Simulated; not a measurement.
# IS, a composed functional: a self-consistent calculation at fixed positions

Program: an electronic-structure code (development build), plane waves with its own PAW datasets. The cell is a known structure type with other elements put in, then strained and with its atoms displaced. It was generated, and needn't be a real material.

## Input

Lengths are in Å, energies in eV and positions fractional. Keys for the starting density, mixing and convergence are left out.

```yaml
crystal:
  lattice:
    - [0.053282, 3.077184, 3.032868]
    - [3.155148, -0.042169, 3.128319]
    - [3.137, 3.154488, -0.024022]
  atoms:
    - { symbol: I, position: [0.98689, 0.992542, 0.004179] }
    - { symbol: S, position: [0.258647, 0.243192, 0.230248] }
kpoints:
  mp_grid: { grid: [5, 5, 5], shift: [0.0, 0.0, 0.5] }
magnetization:
  spin_polarized: false
scf:
  occupations: { method: fermi_dirac, width: 0.1159 }
  lower_state_search: "off"
hamiltonian:
  pseudopotentials: { kind: paw }
  xc: { exchange: r2scan, correlation: pbesol }
basis:
  ecutwfc: 500
```

## Result

- Free energy: -8443.5548 eV per cell, -4221.7774 eV per atom (its zero depends on the PAW datasets)
- Energy extrapolated to zero smearing: -8443.5215 eV per cell
- Valence electrons: 23
- k-points at the start of the run: 63
- Spin: not polarised

Electrons near each atom are the smooth valence density's integral over a sphere (radii in Å: I 1.40, S 1.32). The spheres may overlap, only waves up to 11 Å⁻¹ are summed, and the values aren't ionic charges.

| Atom | Electrons |
|---|---|
| I 1 | 15.00 |
| S 2 | 5.20 |

Long-wave Fourier components of the smooth valence density, as its integral over the cell times exp(-iG·r), in electrons:

| h k l | d, Å | Re | Im |
|---|---|---|---|
| 0 1 0 | 3.658 | 11.7 | -2.85 |
| 0 0 1 | 3.629 | 12.0 | -3.64 |
| 1 1 1 | 3.592 | 11.0 | 4.48 |
| 1 0 0 | 3.511 | 11.1 | -2.32 |
| 1 0 1 | 3.135 | 7.64 | 0.41 |
| 0 1 1 | 3.119 | 7.67 | -0.30 |
| 1 1 0 | 3.090 | 7.50 | 1.40 |
| 0 1 -1 | 2.244 | 8.62 | 0.44 |
| 1 1 2 | 2.224 | 8.50 | 0.85 |
| 1 2 1 | 2.221 | 8.48 | 1.29 |
| 1 -1 0 | 2.198 | 8.54 | 0.13 |
| 1 0 -1 | 2.170 | 8.26 | 0.57 |
| 2 1 1 | 2.160 | 8.22 | 1.38 |
| 1 0 2 | 1.910 | 5.95 | 0.77 |

This state isn't known to be the ground state.
